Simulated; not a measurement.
# ZnCa2N2, a composed functional: a self-consistent calculation at fixed positions

Program: an electronic-structure code (development build), plane waves with its own PAW datasets. The cell is disordered. It was generated, and needn't be a real material.

## Input

Lengths are in Å, energies in eV and positions fractional. Keys for the starting density, mixing and convergence are left out.

```yaml
crystal:
  lattice:
    - [3.773772, 0.40048, 0.113907]
    - [0.20238, 4.267981, 0.085575]
    - [0.204526, -0.376044, 5.453677]
  atoms:
    - { symbol: Zn, position: [0.791577, 0.864115, 0.150334] }
    - { symbol: Ca, position: [0.459601, 0.764229, 0.716333] }
    - { symbol: Ca, position: [0.232134, 0.313505, 0.088627] }
    - { symbol: "N", position: [0.287434, 0.820667, 0.303609] }
    - { symbol: "N", position: [0.996514, 0.591496, 0.469108] }
kpoints:
  mp_grid: { grid: [5, 4, 4], shift: [0.5, 0.0, 0.5] }
magnetization:
  spin_polarized: false
scf:
  occupations: { method: gaussian, width: 0.0617 }
  lower_state_search: "off"
hamiltonian:
  pseudopotentials: { kind: paw }
  xc: { exchange: r2scan, correlation: pbe }
basis:
  ecutwfc: 500
```

## Result

- Free energy: -7736.3892 eV per cell, -1547.2778 eV per atom (its zero depends on the PAW datasets)
- Energy extrapolated to zero smearing: -7736.3886 eV per cell
- Valence electrons: 42
- k-points at the start of the run: 40
- Spin: not polarised

Electrons near each atom are the smooth valence density's integral over a sphere (radii in Å: Zn 1.40, Ca 1.40, N 1.02). The spheres may overlap, only waves up to 11 Å⁻¹ are summed, and the values aren't ionic charges.

| Atom | Electrons |
|---|---|
| Zn 1 | 11.61 |
| Ca 2 | 8.56 |
| Ca 3 | 8.68 |
| N 4 | 4.75 |
| N 5 | 4.65 |

Long-wave Fourier components of the smooth valence density, as the integral over the cell of the density times exp(-iG·r), in electrons:

| h k l | d, Å | Re | Im |
|---|---|---|---|
| 0 0 1 | 5.452 | 5.34 | -10.2 |
| 0 1 0 | 4.216 | 2.67 | 14.0 |
| 1 0 0 | 3.743 | -0.04 | -2.81 |
| 0 1 -1 | 3.431 | 4.20 | -1.42 |
| 0 1 1 | 3.247 | 3.89 | -8.78 |
| 1 0 1 | 3.189 | 1.52 | -6.00 |
| 1 1 0 | 3.046 | -9.62 | 2.60 |
| 1 0 -1 | 2.993 | -1.91 | 8.67 |
| 0 0 2 | 2.726 | -4.16 | -11.3 |
| 1 1 1 | 2.675 | 4.24 | 10.6 |
| 1 1 -1 | 2.643 | -14.0 | 0.15 |
| 1 -1 0 | 2.604 | 4.34 | 8.45 |
| 1 -1 1 | 2.429 | 9.31 | -1.55 |
| 0 1 -2 | 2.351 | -6.83 | -4.98 |

This state isn't known to be the ground state.
